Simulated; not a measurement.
# SmPd2Ga2, PBE: a self-consistent calculation at fixed positions

Program: an electronic-structure code (development build), plane waves with its own PAW datasets. The cell matches entry 4312427 of the Crystallography Open Database, at 1.018 times its volume per atom.

## Input

Lengths are in Å, energies in eV and positions fractional. Keys for the starting density, mixing and convergence are left out.

```yaml
crystal:
  lattice:
    - [-2.1213653, 2.1213653, 5.23877122]
    - [2.1213653, -2.1213653, 5.23877122]
    - [2.1213653, 2.1213653, -5.23877122]
  atoms:
    - { symbol: Sm, position: [0.0, 0.0, 0.0], spin: 5.0 }
    - { symbol: Pd, position: [0.75, 0.25, 0.5], spin: -1.0 }
    - { symbol: Pd, position: [0.25, 0.75, 0.5], spin: 1.0 }
    - { symbol: Ga, position: [0.3814, 0.3814, 0.0] }
    - { symbol: Ga, position: [0.6186, 0.6186, 0.0] }
kpoints:
  mp_grid: { grid: [5, 5, 6], shift: [0.0, 0.0, 0.0] }
magnetization:
  spin_polarized: true
scf:
  occupations: { method: methfessel_paxton, width: 0.0241 }
hamiltonian:
  pseudopotentials: { kind: paw }
  xc: pbe
basis:
  ecutwfc: 420
```

## Result

- Free energy: -29759.8598 eV per cell, -5951.9720 eV per atom (its zero depends on the PAW datasets)
- Energy extrapolated to zero smearing: -29759.8598 eV per cell
- Valence electrons: 78
- k-points at the start of the run: 76 (the crystal's symmetry wasn't imposed)
- Spin: collinear
- Total spin moment of the cell: about 6.0 μB

Electrons near each atom are the smooth valence density's integral over a sphere (radii in Å: Sm 1.40, Pd 1.40, Ga 1.40). The spheres may overlap, only waves up to 11 Å⁻¹ are summed, and the values aren't ionic charges. The spin moments are the program's own, from other spheres that don't overlap.

| Atom | Electrons | Spin moment, μB |
|---|---|---|
| Sm 1 | 13.69 | 5.62 |
| Pd 2 | 17.42 | 0.03 |
| Pd 3 | 17.42 | 0.03 |
| Ga 4 | 12.34 | 0.00 |
| Ga 5 | 12.34 | 0.00 |

Long-wave Fourier components of the smooth valence density, as its integral over the cell times exp(-iG·r), in electrons:

| h k l | d, Å | Re | Im |
|---|---|---|---|
| 1 1 -1 | 5.239 | -16.5 | 0.00 |
| 0 1 0 | 3.933 | -4.35 | 0.00 |
| 0 1 -1 | 3.933 | -4.35 | 0.00 |
| 1 0 0 | 3.933 | -4.35 | 0.00 |
| 1 0 -1 | 3.933 | -4.35 | 0.00 |
| 0 0 1 | 3.000 | 3.55 | 0.00 |
| 1 -1 0 | 3.000 | 3.57 | 0.00 |
| 1 2 -2 | 2.696 | 18.3 | 0.00 |
| 1 2 -1 | 2.696 | 18.3 | 0.00 |
| 2 1 -2 | 2.696 | 18.3 | 0.00 |
| 2 1 -1 | 2.696 | 18.3 | 0.00 |
| 2 2 -2 | 2.619 | 11.6 | 0.00 |
| 0 2 -1 | 2.603 | 29.3 | 0.00 |
| 1 1 0 | 2.603 | 29.3 | 0.00 |

This state isn't known to be the ground state. An open f shell has many self-consistent states, and a run often ends in a higher one.
